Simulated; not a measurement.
# Cd3Ba6, a composed functional: a self-consistent calculation at fixed positions

Program: an electronic-structure code (development build), plane waves with its own PAW datasets. The cell is a slab in vacuum. It was generated, and needn't be a real material.

## Input

Lengths are in Å, energies in eV and positions fractional. Keys for the starting density, mixing and convergence are left out.

```yaml
crystal:
  lattice:
    - [10.175015, 0.0, 0.0]
    - [-0.997501, 4.178929, 0.0]
    - [0.0, 0.0, 24.05743572]
  atoms:
    - { symbol: Cd, position: [0.86383, 0.89901, 0.36174772] }
    - { symbol: Cd, position: [0.592288, 0.784582, 0.50190702] }
    - { symbol: Cd, position: [0.304801, 0.642768, 0.63347949] }
    - { symbol: Ba, position: [0.143752, 0.580087, 0.35332112] }
    - { symbol: Ba, position: [0.855338, 0.414741, 0.49198266] }
    - { symbol: Ba, position: [0.572983, 0.273619, 0.62254502] }
    - { symbol: Ba, position: [0.578416, 0.282479, 0.37199428] }
    - { symbol: Ba, position: [0.281364, 0.118661, 0.51005759] }
    - { symbol: Ba, position: [0.994783, 0.014072, 0.64667889] }
kpoints:
  mp_grid: { grid: [2, 4, 1], shift: [0.5, 0.5, 0.0] }
magnetization:
  spin_polarized: false
scf:
  occupations: { method: fermi_dirac, width: 0.0274 }
  lower_state_search: "off"
hamiltonian:
  pseudopotentials: { kind: paw }
  xc: { exchange: r2scan, correlation: pbe }
efield:
  axis: 3
  dipole_correction: true
  amplitude: -0.257
basis:
  ecutwfc: 500
```

## Result

- Free energy: -60585.5837 eV per cell, -6731.7315 eV per atom (its zero depends on the PAW datasets)
- Energy extrapolated to zero smearing: -60585.5733 eV per cell
- Valence electrons: 120
- k-points at the start of the run: 4
- Spin: not polarised

Electrons near each atom are the smooth valence density's integral over a sphere (radii in Å: Cd 1.40, Ba 1.40). The spheres may overlap, only waves up to 11 Å⁻¹ are summed, and the values aren't ionic charges.

| Atom | Electrons |
|---|---|
| Cd 1 | 18.69 |
| Cd 2 | 18.71 |
| Cd 3 | 18.69 |
| Ba 4 | 7.33 |
| Ba 5 | 7.36 |
| Ba 6 | 7.36 |
| Ba 7 | 7.34 |
| Ba 8 | 7.34 |
| Ba 9 | 7.32 |

Long-wave Fourier components of the smooth valence density, as its integral over the cell times exp(-iG·r), in electrons:

| h k l | d, Å | Re | Im |
|---|---|---|---|
| 0 0 1 | 24.057 | -91.3 | -0.14 |
| 0 0 2 | 12.029 | 27.6 | -0.85 |
| 1 0 0 | 9.897 | -7.73 | 6.76 |
| 1 0 1 | 9.153 | 30.9 | -20.1 |
| 1 0 -1 | 9.153 | -8.92 | 4.53 |
| 0 0 3 | 8.019 | 23.4 | 2.90 |
| 1 0 2 | 7.643 | -43.9 | 26.5 |
| 1 0 -2 | 7.643 | 9.59 | -6.77 |
| 1 0 3 | 6.231 | 35.6 | -21.7 |
| 1 0 -3 | 6.231 | 2.82 | -0.48 |
| 0 0 4 | 6.014 | -29.6 | -4.30 |
| 1 0 4 | 5.140 | -11.1 | 9.14 |
| 1 0 -4 | 5.140 | -17.6 | 11.3 |
| 2 0 0 | 4.949 | -4.21 | 4.98 |

This state isn't known to be the ground state.
